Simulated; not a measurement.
# Cl4Rb2Mn, PBE with spin-orbit coupling: a self-consistent calculation at fixed positions

Program: an electronic-structure code (development build), plane waves with its own PAW datasets. The cell matches entry 2106322 of the Crystallography Open Database, at 0.990 times its volume per atom.

## Input

Lengths are in Å, energies in eV and positions fractional. Keys for the starting density, mixing and convergence are left out.

```yaml
crystal:
  lattice:
    - [0.0, 5.033776, 0.0]
    - [5.033776, 0.0, 0.0]
    - [2.516888, 2.516888, -8.044073]
  atoms:
    - { symbol: Cl, position: [0.1546, 0.1546, 0.6908] }
    - { symbol: Cl, position: [0.8454, 0.8454, 0.3092] }
    - { symbol: Rb, position: [0.3551, 0.3551, 0.2898] }
    - { symbol: Rb, position: [0.6449, 0.6449, 0.7102] }
    - { symbol: Cl, position: [0.5, 0.0, 0.0] }
    - { symbol: Cl, position: [0.0, 0.5, 0.0] }
    - { symbol: Mn, position: [0.0, 0.0, 0.0], spin: 4.5, spin_axis: [0.0, 1.0, 0.0] }
kpoints:
  mp_grid: { grid: [4, 4, 3], shift: [0.5, 0.5, 0.5] }
magnetization:
  noncollinear: true
  spin_orbit: true
scf:
  occupations: { method: fermi_dirac }
hamiltonian:
  pseudopotentials: { kind: paw_fr }
  xc: pbe
basis:
  ecutwfc: 420
```

## Result

- Free energy: -14763.9992 eV per cell, -2109.1427 eV per atom (its zero depends on the PAW datasets)
- Energy extrapolated to zero smearing: -14763.9991 eV per cell
- Valence electrons: 61
- k-points at the start of the run: 24
- Spin: spinor wavefunctions
- Total spin moment of the cell: about (0.0, 5.0, 0.0) μB

Electrons near each atom are the smooth valence density's integral over a sphere (radii in Å: Cl 1.28, Rb 1.40, Mn 1.40). The spheres may overlap, only waves up to 11 Å⁻¹ are summed, and the values aren't ionic charges. The spin moments are the program's own, under a smooth weight round each atom that overlaps its neighbours', so an atom can show some of a neighbour's spin and they needn't add up to the total.

| Atom | Electrons | Spin moment (x, y, z), μB |
|---|---|---|
| Cl 1 | 6.23 | 0.00, 0.06, 0.00 |
| Cl 2 | 6.23 | 0.00, 0.06, 0.00 |
| Rb 3 | 7.45 | 0.00, 0.00, 0.00 |
| Rb 4 | 7.45 | 0.00, 0.00, 0.00 |
| Cl 5 | 6.27 | 0.00, 0.11, 0.00 |
| Cl 6 | 6.27 | 0.00, 0.11, 0.00 |
| Mn 7 | 13.95 | 0.00, 4.17, 0.00 |

Long-wave Fourier components of the smooth valence density, as its integral over the cell times exp(-iG·r), in electrons:

| h k l | d, Å | Re | Im |
|---|---|---|---|
| 0 0 1 | 8.044 | 18.3 | 0.00 |
| 0 1 0 | 4.804 | 10.9 | 0.00 |
| 0 1 1 | 4.804 | 10.9 | 0.00 |
| 1 0 0 | 4.804 | 10.9 | 0.00 |
| 1 0 1 | 4.804 | 10.9 | 0.00 |
| 0 0 2 | 4.022 | 4.39 | 0.00 |
| 0 1 2 | 3.670 | 12.1 | 0.00 |
| 0 1 -1 | 3.670 | 12.1 | 0.00 |
| 1 0 2 | 3.670 | 12.1 | 0.00 |
| 1 0 -1 | 3.670 | 12.1 | 0.00 |
| 1 1 1 | 3.559 | 21.4 | 0.00 |
| 1 -1 0 | 3.559 | 21.4 | 0.00 |
| 1 1 0 | 3.255 | -2.33 | 0.00 |
| 1 1 2 | 3.255 | -2.33 | 0.00 |

This state isn't known to be the ground state.
